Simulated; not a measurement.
# Cs2Cu2I6, PBE +U: a self-consistent calculation at fixed positions

Program: an electronic-structure code (development build), plane waves with its own PAW datasets. The cell is a known structure type with other elements put in, at an estimated volume. It was generated, and needn't be a real material.

## Input

Lengths are in Å, energies in eV and positions fractional. Keys for the starting density, mixing and convergence are left out.

```yaml
crystal:
  lattice:
    - [7.949854, 0.0, 0.0]
    - [-3.974927, 6.884779, 0.0]
    - [0.0, 0.0, 6.659975]
  atoms:
    - { symbol: Cs, position: [0.3333, 0.6667, 0.75] }
    - { symbol: Cs, position: [0.6666, 0.3333, 0.25] }
    - { symbol: Cu, position: [0.0, 0.0, 0.0] }
    - { symbol: Cu, position: [0.0, 0.0, 0.5] }
    - { symbol: I, position: [0.15948, 0.31895, 0.25] }
    - { symbol: I, position: [0.84053, 0.15948, 0.75] }
    - { symbol: I, position: [0.68105, 0.84053, 0.25] }
    - { symbol: I, position: [0.84052, 0.68105, 0.75] }
    - { symbol: I, position: [0.15947, 0.84052, 0.25] }
    - { symbol: I, position: [0.31895, 0.15947, 0.75] }
kpoints:
  mp_grid: { grid: [3, 3, 3], shift: [0.0, 0.0, 0.5] }
magnetization:
  spin_polarized: true
  magnetic_field: 29.8
scf:
  occupations: { method: fermi_dirac }
hamiltonian:
  pseudopotentials: { kind: paw }
  xc: pbe
  hubbard:
    projectors: all-electron-ortho-atomic
    sites: [{ species: Cu, l: d, u_eff: 3.1 }]
basis:
  ecutwfc: 420
```

## Result

- Free energy: -69674.9746 eV per cell, -6967.4975 eV per atom (its zero depends on the PAW datasets)
- Energy extrapolated to zero smearing: -69674.8536 eV per cell
- Valence electrons: 158
- k-points at the start of the run: 8
- Spin: collinear, with every site's spin moment under 0.01 μB

Electrons near each atom are the smooth valence density's integral over a sphere (radii in Å: Cs 1.40, Cu 1.40, I 1.40). The spheres may overlap, only waves up to 11 Å⁻¹ are summed, and the values aren't ionic charges.

| Atom | Electrons |
|---|---|
| Cs 1 | 6.70 |
| Cs 2 | 6.70 |
| Cu 3 | 18.35 |
| Cu 4 | 18.35 |
| I 5 | 15.09 |
| I 6 | 15.09 |
| I 7 | 15.09 |
| I 8 | 15.09 |
| I 9 | 15.09 |
| I 10 | 15.09 |

Long-wave Fourier components of the smooth valence density, as its integral over the cell times exp(-iG·r), in electrons:

| h k l | d, Å | Re | Im |
|---|---|---|---|
| 0 1 0 | 6.885 | 48.7 | 0.00 |
| 1 0 0 | 6.885 | 48.7 | 0.00 |
| 1 -1 0 | 6.885 | 48.7 | 0.00 |
| 0 1 1 | 4.787 | 11.5 | 0.00 |
| 0 1 -1 | 4.787 | -11.5 | 0.00 |
| 1 0 1 | 4.787 | -11.5 | 0.00 |
| 1 0 -1 | 4.787 | 11.5 | 0.00 |
| 1 -1 1 | 4.787 | 11.5 | 0.00 |
| 1 -1 -1 | 4.787 | -11.5 | 0.00 |
| 1 1 0 | 3.975 | 16.9 | 0.00 |
| 1 -2 0 | 3.975 | 16.9 | 0.00 |
| 2 -1 0 | 3.975 | 16.9 | 0.01 |
| 0 2 0 | 3.442 | -6.61 | 0.00 |
| 2 0 0 | 3.442 | -6.60 | 0.00 |

This state isn't known to be the ground state.
